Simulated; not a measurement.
# Cu2Al2S4, PBE: a self-consistent calculation at fixed positions

Program: an electronic-structure code (development build), plane waves with its own PAW datasets. The cell is strained, with displaced atoms. It was generated, and needn't be a real material.

## Input

Lengths are in Å, energies in eV and positions fractional. Keys for the starting density, mixing and convergence are left out.

```yaml
crystal:
  lattice:
    - [-0.086163, 5.255495, 0.043387]
    - [5.341857, -0.086163, -0.075151]
    - [2.701425, 2.542187, -5.119577]
  atoms:
    - { symbol: Cu, position: [0.976779, 0.040872, 0.964299] }
    - { symbol: Cu, position: [0.70838, 0.268975, 0.513662] }
    - { symbol: Al, position: [0.51546, 0.522253, 0.005032] }
    - { symbol: Al, position: [0.237583, 0.747155, 0.481758] }
    - { symbol: S, position: [0.338824, 0.381421, 0.747368] }
    - { symbol: S, position: [0.605295, 0.100044, 0.279625] }
    - { symbol: S, position: [0.848501, 0.874606, 0.746511] }
    - { symbol: S, position: [0.136212, 0.573112, 0.246433] }
kpoints:
  mp_grid: { grid: [4, 4, 4], shift: [0.0, 0.0, 0.0] }
magnetization:
  spin_polarized: false
scf:
  occupations: { method: fermi_dirac }
  lower_state_search: "off"
hamiltonian:
  pseudopotentials: { kind: paw }
  xc: pbe
basis:
  ecutwfc: 420
```

## Result

- Free energy: -17938.8224 eV per cell, -2242.3528 eV per atom (its zero depends on the PAW datasets)
- Energy extrapolated to zero smearing: -17938.8224 eV per cell
- Valence electrons: 68
- k-points at the start of the run: 36
- Spin: not polarised

Electrons near each atom are the smooth valence density's integral over a sphere (radii in Å: Cu 1.40, Al 1.40, S 1.32). The spheres may overlap, only waves up to 11 Å⁻¹ are summed, and the values aren't ionic charges.

| Atom | Electrons |
|---|---|
| Cu 1 | 18.84 |
| Cu 2 | 18.90 |
| Al 3 | 2.71 |
| Al 4 | 2.54 |
| S 5 | 5.68 |
| S 6 | 5.59 |
| S 7 | 5.67 |
| S 8 | 5.61 |

Long-wave Fourier components of the smooth valence density, as the integral over the cell of the density times exp(-iG·r), in electrons:

| h k l | d, Å | Re | Im |
|---|---|---|---|
| 0 0 1 | 5.102 | -1.26 | 5.13 |
| 0 1 1 | 4.785 | 17.6 | 15.6 |
| 1 0 0 | 4.701 | 10.6 | 16.6 |
| 0 1 0 | 4.676 | 12.3 | -19.8 |
| 1 0 1 | 4.640 | 17.1 | -8.74 |
| 1 -1 0 | 3.806 | -0.02 | 3.47 |
| 1 1 1 | 3.685 | -0.05 | 0.38 |
| 1 -1 -1 | 3.098 | 29.1 | -1.60 |
| 1 -1 1 | 3.005 | 27.0 | 23.2 |
| 1 1 2 | 2.999 | 30.9 | -6.04 |
| 1 1 0 | 2.976 | 27.3 | 10.6 |
| 0 1 2 | 2.906 | 10.5 | -9.57 |
| 1 0 -1 | 2.876 | 19.6 | -14.9 |
| 1 0 2 | 2.834 | 9.67 | 21.6 |

This state isn't known to be the ground state.
